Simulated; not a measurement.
# Yb4Se8Ge2, r2SCAN: a self-consistent calculation at fixed positions

Program: an electronic-structure code (development build), plane waves with its own PAW datasets. The cell is a known structure type with other elements put in, at an estimated volume. It was generated, and needn't be a real material.

## Input

Lengths are in Å, energies in eV and positions fractional. Keys for the starting density, mixing and convergence are left out.

```yaml
crystal:
  lattice:
    - [6.662165, 0.0, 0.0]
    - [0.0, 6.74893, 0.0]
    - [-2.49919, 0.0, 7.637254]
  atoms:
    - { symbol: Yb, position: [0.72384, 0.2231, 0.05514], spin: 1.0 }
    - { symbol: Yb, position: [0.27616, 0.7231, 0.94486], spin: 1.0 }
    - { symbol: Yb, position: [0.75544, 0.2138, 0.56422], spin: 1.0 }
    - { symbol: Yb, position: [0.24456, 0.7138, 0.43578], spin: 1.0 }
    - { symbol: Se, position: [0.0807, 0.2748, 0.382] }
    - { symbol: Se, position: [0.9193, 0.7748, 0.618] }
    - { symbol: Se, position: [0.0895, 0.2885, 0.9136] }
    - { symbol: Se, position: [0.9105, 0.7885, 0.0864] }
    - { symbol: Se, position: [0.5175, 0.491, 0.2636] }
    - { symbol: Se, position: [0.4825, 0.991, 0.7364] }
    - { symbol: Ge, position: [0.2725, 0.25, 0.1968] }
    - { symbol: Ge, position: [0.7275, 0.75, 0.8032] }
    - { symbol: Se, position: [0.4795, 0.9801, 0.2524] }
    - { symbol: Se, position: [0.5205, 0.4801, 0.7476] }
kpoints:
  mp_grid: { grid: [3, 3, 3], shift: [0.0, 0.0, 0.0] }
magnetization:
  spin_polarized: true
scf:
  occupations: { method: fermi_dirac }
hamiltonian:
  pseudopotentials: { kind: paw }
  xc: r2scan
basis:
  ecutwfc: 500
```

## Result

- Free energy: -107672.0816 eV per cell, -7690.8630 eV per atom (its zero depends on the PAW datasets)
- Energy extrapolated to zero smearing: -107671.9828 eV per cell
- Valence electrons: 252
- k-points at the start of the run: 10
- Spin: collinear, with every site's spin moment under 0.01 μB

Electrons near each atom are the smooth valence density's integral over a sphere (radii in Å: Yb 1.40, Se 1.40, Ge 1.40). The spheres may overlap, only waves up to 11 Å⁻¹ are summed, and the values aren't ionic charges.

| Atom | Electrons |
|---|---|
| Yb 1 | 22.00 |
| Yb 2 | 22.00 |
| Yb 3 | 22.01 |
| Yb 4 | 22.01 |
| Se 5 | 15.21 |
| Se 6 | 15.21 |
| Se 7 | 15.21 |
| Se 8 | 15.21 |
| Se 9 | 15.26 |
| Se 10 | 15.26 |
| Ge 11 | 13.61 |
| Ge 12 | 13.61 |
| Se 13 | 15.28 |
| Se 14 | 15.28 |

Long-wave Fourier components of the smooth valence density, as its integral over the cell times exp(-iG·r), in electrons:

| h k l | d, Å | Re | Im |
|---|---|---|---|
| 0 0 1 | 7.637 | 10.0 | 0.00 |
| 1 0 0 | 6.332 | -16.8 | 0.00 |
| 1 0 -1 | 5.850 | 23.7 | 0.00 |
| 0 1 1 | 5.057 | -23.2 | 0.86 |
| 0 1 -1 | 5.057 | 23.2 | -0.86 |
| 1 1 0 | 4.618 | 28.3 | 14.7 |
| 1 -1 0 | 4.618 | -28.3 | 14.7 |
| 1 1 -1 | 4.420 | -8.64 | -0.34 |
| 1 -1 -1 | 4.420 | 8.64 | -0.34 |
| 1 0 1 | 4.266 | -28.5 | 0.00 |
| 1 0 -2 | 3.841 | -0.83 | 0.00 |
| 0 0 2 | 3.819 | 1.55 | 0.00 |
| 1 1 1 | 3.606 | -8.56 | -0.21 |
| 1 -1 1 | 3.606 | 8.56 | -0.21 |

This state isn't known to be the ground state.
